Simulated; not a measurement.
# PrS2, PBE with spin-orbit coupling: a self-consistent calculation at fixed positions

Program: an electronic-structure code (development build), plane waves with its own PAW datasets. The cell is a known structure type with other elements put in, then strained and with its atoms displaced. It was generated, and needn't be a real material.

## Input

Lengths are in Å, energies in eV and positions fractional. Keys for the starting density, mixing and convergence are left out.

```yaml
crystal:
  lattice:
    - [1.765862, 3.07153, 0.022698]
    - [1.86833, -3.13148, -0.050483]
    - [1.476925, -0.308518, -24.55306]
  atoms:
    - { symbol: Pr, position: [0.870232, 0.133389, 0.007056], spin: 2, spin_axis: [0.06004, -0.01254, -0.99812] }
    - { symbol: S, position: [0.300348, 0.798241, 0.931557] }
    - { symbol: S, position: [0.169805, 0.693703, 0.07015] }
kpoints:
  mp_grid: { grid: [6, 6, 1], shift: [0.0, 0.0, 0.5] }
magnetization:
  noncollinear: true
  spin_orbit: true
scf:
  occupations: { method: fermi_dirac }
hamiltonian:
  pseudopotentials: { kind: paw_fr }
  xc: pbe
basis:
  ecutwfc: 420
```

## Result

- Free energy: -8748.5349 eV per cell, -2916.1783 eV per atom (its zero depends on the PAW datasets)
- Energy extrapolated to zero smearing: -8748.4662 eV per cell
- Valence electrons: 25
- k-points at the start of the run: 36
- Spin: spinor wavefunctions
- Total spin moment of the cell: about (0.4, 0.8, -0.1) μB

Electrons near each atom are the smooth valence density's integral over a sphere (radii in Å: Pr 1.40, S 1.32). The spheres may overlap, only waves up to 11 Å⁻¹ are summed, and the values aren't ionic charges. The spin moments are the program's own, under a smooth weight round each atom that overlaps its neighbours', so an atom can show some of a neighbour's spin and they needn't add up to the total.

| Atom | Electrons | Spin moment (x, y, z), μB |
|---|---|---|
| Pr 1 | 10.67 | 0.53, 0.95, -0.12 |
| S 2 | 5.22 | -0.07, -0.13, 0.02 |
| S 3 | 5.45 | -0.04, -0.06, 0.01 |

Long-wave Fourier components of the smooth valence density, as its integral over the cell times exp(-iG·r), in electrons:

| h k l | d, Å | Re | Im |
|---|---|---|---|
| 0 0 1 | 24.536 | 23.5 | -0.61 |
| 0 0 2 | 12.268 | 19.5 | -1.14 |
| 0 0 3 | 8.179 | 14.0 | -1.53 |
| 0 0 4 | 6.134 | 8.37 | -1.76 |
| 0 0 5 | 4.907 | 3.82 | -1.86 |
| 0 0 6 | 4.089 | 0.97 | -1.87 |
| 0 0 7 | 3.505 | -0.11 | -1.83 |
| 0 1 1 | 3.175 | 3.74 | 1.13 |
| 0 1 0 | 3.173 | 3.90 | 1.03 |
| 0 1 2 | 3.126 | 3.52 | 0.19 |
| 0 1 -1 | 3.119 | 4.00 | -0.07 |
| 1 -1 0 | 3.100 | -6.12 | 5.50 |
| 1 0 0 | 3.087 | 4.51 | -0.86 |
| 1 -1 -1 | 3.084 | -5.64 | 5.45 |

This state isn't known to be the ground state. An open f shell has many self-consistent states, and a run often ends in a higher one.
